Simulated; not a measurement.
# Ru3Sc, HSE06: a self-consistent calculation at fixed positions

Program: an electronic-structure code (development build), plane waves with its own PAW datasets. The cell is a known structure type with other elements put in, at an estimated volume. It was generated, and needn't be a real material.

## Input

Lengths are in Å, energies in eV and positions fractional. Keys for the starting density, mixing and convergence are left out.

```yaml
crystal:
  lattice:
    - [3.96522968, 0.0, 0.0]
    - [0.0, 3.96522968, 0.0]
    - [0.0, 0.0, 3.96522968]
  atoms:
    - { symbol: Ru, position: [0.0, 0.5, 0.5], spin: 2.0 }
    - { symbol: Ru, position: [0.5, 0.0, 0.5], spin: -2.0 }
    - { symbol: Ru, position: [0.5, 0.5, 0.0], spin: 2.0 }
    - { symbol: Sc, position: [0.0, 0.0, 0.0] }
kpoints:
  mp_grid: { grid: [5, 5, 5], shift: [0, 0, 0] }
magnetization:
  spin_polarized: true
scf:
  occupations: { method: fermi_dirac }
hamiltonian:
  pseudopotentials: { kind: paw }
  xc: hse06
basis:
  ecutwfc: 420
```

## Result

- Free energy: -19777.1333 eV per cell, -4944.2833 eV per atom (its zero depends on the PAW datasets)
- Energy extrapolated to zero smearing: -19777.0939 eV per cell
- Valence electrons: 59
- k-points at the start of the run: 18
- Spin: collinear
- Total spin moment of the cell: about 2.5 μB

Electrons near each atom are the smooth valence density's integral over a sphere (radii in Å: Ru 1.40, Sc 1.40). The spheres may overlap, only waves up to 11 Å⁻¹ are summed, and the values aren't ionic charges. The spin moments are the program's own, from other spheres that don't overlap.

| Atom | Electrons | Spin moment, μB |
|---|---|---|
| Ru 1 | 15.18 | 0.86 |
| Ru 2 | 15.18 | 0.86 |
| Ru 3 | 15.18 | 0.86 |
| Sc 4 | 9.82 | -0.10 |

Long-wave Fourier components of the smooth valence density, as its integral over the cell times exp(-iG·r), in electrons:

| h k l | d, Å | Re | Im |
|---|---|---|---|
| 0 0 1 | 3.965 | -4.09 | 0.00 |
| 0 1 0 | 3.965 | -4.09 | 0.00 |
| 1 0 0 | 3.965 | -4.09 | 0.00 |
| 0 1 1 | 2.804 | -3.14 | 0.00 |
| 0 1 -1 | 2.804 | -3.14 | 0.00 |
| 1 0 1 | 2.804 | -3.14 | 0.00 |
| 1 0 -1 | 2.804 | -3.14 | 0.00 |
| 1 1 0 | 2.804 | -3.14 | 0.00 |
| 1 -1 0 | 2.804 | -3.14 | 0.00 |
| 1 1 1 | 2.289 | 26.0 | 0.00 |
| 1 1 -1 | 2.289 | 26.0 | 0.00 |
| 1 -1 1 | 2.289 | 26.0 | 0.00 |
| 1 -1 -1 | 2.289 | 26.0 | 0.00 |
| 0 0 2 | 1.983 | 20.9 | 0.00 |

This state isn't known to be the ground state.
